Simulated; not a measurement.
# MoCo, PBE0: a self-consistent calculation at fixed positions

Program: an electronic-structure code (development build), plane waves with its own PAW datasets. The cell is a known structure type with other elements put in, then strained and with its atoms displaced. It was generated, and needn't be a real material.

## Input

Lengths are in Å, energies in eV and positions fractional. Keys for the starting density, mixing and convergence are left out.

```yaml
crystal:
  lattice:
    - [2.958243, 0.000929, 0.000718]
    - [0.000929, 2.972798, 0.010563]
    - [0.000718, 0.010563, 2.982033]
  atoms:
    - { symbol: Mo, position: [0.494206, 0.518108, 0.485088], spin: 2.0 }
    - { symbol: Co, position: [0.974381, 0.013452, 0.003248], spin: 3.0 }
kpoints:
  mp_grid: { grid: [6, 6, 6], shift: [0, 0, 0] }
magnetization:
  spin_polarized: true
scf:
  occupations: { method: fermi_dirac, width: 0.0352 }
hamiltonian:
  pseudopotentials: { kind: paw }
  xc: pbe0
basis:
  ecutwfc: 420
```

## Result

- Free energy: -10081.5019 eV per cell, -5040.7509 eV per atom (its zero depends on the PAW datasets)
- Energy extrapolated to zero smearing: -10081.5018 eV per cell
- Valence electrons: 31
- k-points at the start of the run: 112
- Spin: collinear
- Total spin moment of the cell: about 2.5 μB

Electrons near each atom are the smooth valence density's integral over a sphere (radii in Å: Mo 1.40, Co 1.39). The spheres may overlap, only waves up to 11 Å⁻¹ are summed, and the values aren't ionic charges. The spin moments are the program's own, from other spheres that don't overlap.

| Atom | Electrons | Spin moment, μB |
|---|---|---|
| Mo 1 | 12.91 | 0.51 |
| Co 2 | 17.14 | 1.99 |

Long-wave Fourier components of the smooth valence density, as its integral over the cell times exp(-iG·r), in electrons:

| h k l | d, Å | Re | Im |
|---|---|---|---|
| 0 0 1 | 2.982 | 4.94 | -0.98 |
| 0 1 0 | 2.973 | 4.92 | -0.19 |
| 1 0 0 | 2.958 | 4.77 | 1.74 |
| 0 1 1 | 2.113 | 14.6 | -1.14 |
| 1 0 1 | 2.101 | 14.4 | 2.00 |
| 1 0 -1 | 2.100 | 14.4 | 1.53 |
| 0 1 -1 | 2.098 | 14.4 | -1.59 |
| 1 1 0 | 2.098 | 14.5 | 0.40 |
| 1 -1 0 | 2.096 | 14.2 | 3.10 |
| 1 1 1 | 1.720 | 5.10 | 0.41 |
| 1 -1 -1 | 1.719 | 4.83 | 1.99 |
| 1 1 -1 | 1.711 | 5.11 | 1.32 |
| 1 -1 1 | 1.711 | 4.99 | 1.08 |
| 0 0 2 | 1.491 | 9.15 | 0.13 |

This state isn't known to be the ground state.
